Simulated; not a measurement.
# I6Y2, a composed functional: a self-consistent calculation at fixed positions

Program: an electronic-structure code (development build), plane waves with its own PAW datasets. The cell is a known structure type with other elements put in, then strained and with its atoms displaced. It was generated, and needn't be a real material.

## Input

Lengths are in Å, energies in eV and positions fractional. Keys for the starting density, mixing and convergence are left out.

```yaml
crystal:
  lattice:
    - [4.385605, 0.005275, -0.036676]
    - [2.184268, -7.275089, -0.136292]
    - [0.084734, -0.168436, -10.283633]
  atoms:
    - { symbol: I, position: [0.405241, 0.295272, 0.933406] }
    - { symbol: I, position: [0.613482, 0.745636, 0.434017] }
    - { symbol: I, position: [0.636268, 0.707295, 0.065908] }
    - { symbol: I, position: [0.361397, 0.271567, 0.56477] }
    - { symbol: I, position: [0.115173, 0.836619, 0.75281] }
    - { symbol: I, position: [0.928549, 0.151857, 0.258549] }
    - { symbol: "Y", position: [0.722647, 0.528314, 0.75106] }
    - { symbol: "Y", position: [0.276857, 0.472263, 0.246496] }
kpoints:
  mp_grid: { grid: [4, 3, 2], shift: [0.5, 0.0, 0.5] }
magnetization:
  spin_polarized: false
scf:
  occupations: { method: gaussian, width: 0.1794 }
  lower_state_search: "off"
hamiltonian:
  pseudopotentials: { kind: paw }
  xc: { exchange: r2scan, correlation: pbesol }
basis:
  ecutwfc: 500
```

## Result

- Free energy: -52972.0108 eV per cell, -6621.5014 eV per atom (its zero depends on the PAW datasets)
- Energy extrapolated to zero smearing: -52972.0108 eV per cell
- Valence electrons: 124
- k-points at the start of the run: 12
- Spin: not polarised

Electrons near each atom are the smooth valence density's integral over a sphere (radii in Å: I 1.40, Y 1.40). The spheres may overlap, only waves up to 11 Å⁻¹ are summed, and the values aren't ionic charges.

| Atom | Electrons |
|---|---|
| I 1 | 15.11 |
| I 2 | 15.07 |
| I 3 | 15.10 |
| I 4 | 15.08 |
| I 5 | 15.13 |
| I 6 | 15.10 |
| Y 7 | 8.53 |
| Y 8 | 8.49 |

Long-wave Fourier components of the smooth valence density, as the integral over the cell of the density times exp(-iG·r), in electrons:

| h k l | d, Å | Re | Im |
|---|---|---|---|
| 0 0 1 | 10.278 | -0.41 | -0.03 |
| 0 1 0 | 7.275 | -12.0 | 0.85 |
| 0 1 1 | 6.032 | -10.2 | -0.79 |
| 0 1 -1 | 5.849 | -1.24 | 2.45 |
| 0 0 2 | 5.139 | -5.53 | 1.97 |
| 0 1 2 | 4.263 | -6.35 | 1.53 |
| 1 0 0 | 4.202 | -18.1 | -1.83 |
| 1 1 0 | 4.195 | -4.23 | -1.28 |
| 0 1 -2 | 4.134 | -6.69 | -2.55 |
| 1 1 1 | 3.919 | -8.30 | 4.26 |
| 1 0 1 | 3.898 | 12.8 | 0.75 |
| 1 0 -1 | 3.881 | -15.5 | 5.10 |
| 1 1 -1 | 3.850 | 17.5 | 0.04 |
| 0 2 0 | 3.637 | -40.8 | 2.06 |

This state isn't known to be the ground state.
